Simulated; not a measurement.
# S3AlCu, BLYP: a self-consistent calculation at fixed positions

Program: an electronic-structure code (development build), plane waves with its own PAW datasets. The cell is a known structure type with other elements put in, at an estimated volume, with no exact symmetry. It was generated, and needn't be a real material.

## Input

Lengths are in Å, energies in eV and positions fractional. Keys for the starting density, mixing and convergence are left out.

```yaml
crystal:
  lattice:
    - [6.03879208, 0.0, 0.0]
    - [2.88783391, 5.90263207, 0.0]
    - [-2.92690368, 1.39480016, 5.02350024]
  atoms:
    - { symbol: S, position: [0.3546, 0.2248, 0.9717] }
    - { symbol: Al, position: [0.2087, 0.9368, 0.852] }
    - { symbol: S, position: [0.0112, 0.7636, 0.5628] }
    - { symbol: S, position: [0.2734, 0.7679, 0.2073] }
    - { symbol: Cu, position: [0.2214, 0.429, 0.3612] }
kpoints:
  mp_grid: { grid: [4, 3, 4], shift: [0.5, 0.0, 0.0] }
magnetization:
  spin_polarized: false
scf:
  occupations: { method: fermi_dirac }
  lower_state_search: "off"
hamiltonian:
  pseudopotentials: { kind: paw }
  xc: blyp
basis:
  ecutwfc: 420
```

## Result

- Free energy: -9893.6739 eV per cell, -1978.7348 eV per atom (its zero depends on the PAW datasets)
- Energy extrapolated to zero smearing: -9893.5755 eV per cell
- Valence electrons: 40
- k-points at the start of the run: 24
- Spin: not polarised

Electrons near each atom are the smooth valence density's integral over a sphere (radii in Å: S 1.32, Al 1.40, Cu 1.40). The spheres may overlap, only waves up to 11 Å⁻¹ are summed, and the values aren't ionic charges.

| Atom | Electrons |
|---|---|
| S 1 | 5.02 |
| Al 2 | 2.24 |
| S 3 | 5.11 |
| S 4 | 5.18 |
| Cu 5 | 17.88 |

Long-wave Fourier components of the smooth valence density, as its integral over the cell times exp(-iG·r), in electrons:

| h k l | d, Å | Re | Im |
|---|---|---|---|
| 0 1 0 | 5.688 | -12.3 | -1.92 |
| 0 0 1 | 5.024 | -8.43 | -13.7 |
| 1 0 -1 | 4.975 | 6.50 | 5.51 |
| 1 1 0 | 4.974 | -7.88 | 18.0 |
| 1 0 0 | 4.558 | 4.30 | -25.4 |
| 1 1 -1 | 4.411 | -4.45 | -14.9 |
| 0 1 1 | 4.393 | 8.00 | 10.1 |
| 0 1 -1 | 3.347 | 12.5 | -11.5 |
| 1 -1 -1 | 3.311 | -14.9 | -9.34 |
| 1 2 0 | 3.253 | 12.8 | -1.04 |
| 1 1 1 | 3.033 | 11.1 | -5.19 |
| 2 1 -1 | 3.018 | -10.2 | -2.60 |
| 1 0 -2 | 2.989 | -13.4 | 2.26 |
| 1 -1 0 | 2.915 | 2.95 | 9.23 |

This state isn't known to be the ground state.
